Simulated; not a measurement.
# Cs2YCl6Na, PBE: a self-consistent calculation at fixed positions

Program: an electronic-structure code (development build), plane waves with its own PAW datasets. The cell is a slab in vacuum. It was generated, and needn't be a real material.

## Input

Lengths are in Å, energies in eV and positions fractional. Keys for the starting density, mixing and convergence are left out.

```yaml
crystal:
  lattice:
    - [7.603446, 0.0, 0.0]
    - [-3.73531, -6.575265, 0.0]
    - [0.0, 0.0, 21.84096692]
  atoms:
    - { symbol: Cs, position: [0.375341, 0.618953, 0.44693201] }
    - { symbol: Cs, position: [0.078107, 0.961775, 0.60080731] }
    - { symbol: "Y", position: [0.043504, 0.96827, 0.38917691] }
    - { symbol: Cl, position: [0.881517, 0.094403, 0.44882952] }
    - { symbol: Cl, position: [0.550471, 0.962586, 0.61082309] }
    - { symbol: Cl, position: [0.541481, 0.441172, 0.60315521] }
    - { symbol: Cl, position: [0.885631, 0.633217, 0.44102108] }
    - { symbol: Cl, position: [0.348093, 0.104902, 0.44523173] }
    - { symbol: Cl, position: [0.078924, 0.484941, 0.6052099] }
    - { symbol: Na, position: [0.697132, 0.323685, 0.53017241] }
kpoints:
  mp_grid: { grid: [3, 3, 1], shift: [0.0, 0.0, 0.0] }
magnetization:
  spin_polarized: false
scf:
  occupations: { method: fermi_dirac }
  lower_state_search: "off"
hamiltonian:
  pseudopotentials: { kind: paw }
  xc: pbe
efield:
  axis: 3
  dipole_correction: true
basis:
  ecutwfc: 420
```

## Result

- Free energy: -23167.2557 eV per cell, -2316.7256 eV per atom (its zero depends on the PAW datasets)
- Energy extrapolated to zero smearing: -23167.1207 eV per cell
- Valence electrons: 80
- k-points at the start of the run: 5
- Spin: not polarised

Electrons near each atom are the smooth valence density's integral over a sphere (radii in Å: Cs 1.40, Y 1.40, Cl 1.28, Na 1.40). The spheres may overlap, only waves up to 11 Å⁻¹ are summed, and the values aren't ionic charges.

| Atom | Electrons |
|---|---|
| Cs 1 | 6.66 |
| Cs 2 | 6.67 |
| Y 3 | 9.12 |
| Cl 4 | 6.29 |
| Cl 5 | 6.06 |
| Cl 6 | 6.14 |
| Cl 7 | 6.24 |
| Cl 8 | 6.28 |
| Cl 9 | 6.07 |
| Na 10 | 8.31 |

Long-wave Fourier components of the smooth valence density, as its integral over the cell times exp(-iG·r), in electrons:

| h k l | d, Å | Re | Im |
|---|---|---|---|
| 0 0 1 | 21.841 | -68.1 | 3.24 |
| 0 0 2 | 10.921 | 38.6 | -3.24 |
| 0 0 3 | 7.280 | -5.54 | -1.41 |
| 1 0 0 | 6.611 | 6.17 | 1.12 |
| 0 1 0 | 6.575 | 6.45 | -3.37 |
| 1 -1 0 | 6.553 | 3.62 | -10.8 |
| 1 0 1 | 6.328 | -6.32 | -9.02 |
| 1 0 -1 | 6.328 | -2.43 | 4.78 |
| 0 1 1 | 6.296 | -1.17 | -2.12 |
| 0 1 -1 | 6.296 | -7.29 | 9.86 |
| 1 -1 1 | 6.277 | -3.15 | 2.24 |
| 1 -1 -1 | 6.277 | -0.93 | 16.8 |
| 1 0 2 | 5.655 | 3.55 | 14.8 |
| 1 0 -2 | 5.655 | -3.43 | -5.85 |

This state isn't known to be the ground state.
